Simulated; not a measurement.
# EuAs, PBE: a self-consistent calculation at fixed positions

Program: an electronic-structure code (development build), plane waves with its own PAW datasets. The cell is a known structure type with other elements put in, at an estimated volume. It was generated, and needn't be a real material.

## Input

Lengths are in Å, energies in eV and positions fractional. Keys for the starting density, mixing and convergence are left out.

```yaml
crystal:
  lattice:
    - [0.0, 3.032981, 3.032981]
    - [3.032981, 0.0, 3.032981]
    - [3.032981, 3.032981, 0.0]
  atoms:
    - { symbol: Eu, position: [0.0, 0.0, 0.0] }
    - { symbol: As, position: [0.5, 0.5, 0.5] }
kpoints:
  mp_grid: { grid: [5, 5, 5], shift: [0.0, 0.0, 0.0] }
magnetization:
  spin_polarized: false
scf:
  occupations: { method: gaussian, width: 0.26 }
  lower_state_search: "off"
hamiltonian:
  pseudopotentials: { kind: paw }
  xc: pbe
basis:
  ecutwfc: 420
```

## Result

- Free energy: -13618.7518 eV per cell, -6809.3759 eV per atom (its zero depends on the PAW datasets)
- Energy extrapolated to zero smearing: -13618.2967 eV per cell
- Valence electrons: 32
- k-points at the start of the run: 10
- Spin: not polarised

Electrons near each atom are the smooth valence density's integral over a sphere (radii in Å: Eu 1.40, As 1.40). The spheres may overlap, only waves up to 11 Å⁻¹ are summed, and the values aren't ionic charges.

| Atom | Electrons |
|---|---|
| Eu 1 | 14.67 |
| As 2 | 14.10 |

Long-wave Fourier components of the smooth valence density, as the integral over the cell of the density times exp(-iG·r), in electrons:

| h k l | d, Å | Re | Im |
|---|---|---|---|
| 0 0 1 | 3.502 | -0.26 | 0.00 |
| 0 1 0 | 3.502 | -0.26 | 0.00 |
| 1 0 0 | 3.502 | -0.26 | 0.00 |
| 1 1 1 | 3.502 | -0.26 | 0.00 |
| 0 1 1 | 3.033 | 19.8 | 0.00 |
| 1 0 1 | 3.033 | 19.8 | 0.00 |
| 1 1 0 | 3.033 | 19.8 | 0.00 |
| 0 1 -1 | 2.145 | 14.2 | 0.00 |
| 1 0 -1 | 2.145 | 14.2 | 0.00 |
| 1 1 2 | 2.145 | 14.2 | 0.00 |
| 1 2 1 | 2.145 | 14.2 | 0.00 |
| 1 -1 0 | 2.145 | 14.2 | 0.00 |
| 2 1 1 | 2.145 | 14.2 | 0.00 |
| 0 1 2 | 1.829 | -1.36 | 0.00 |

This state isn't known to be the ground state. Spin polarisation was switched off, and a magnetic state may lie much lower.
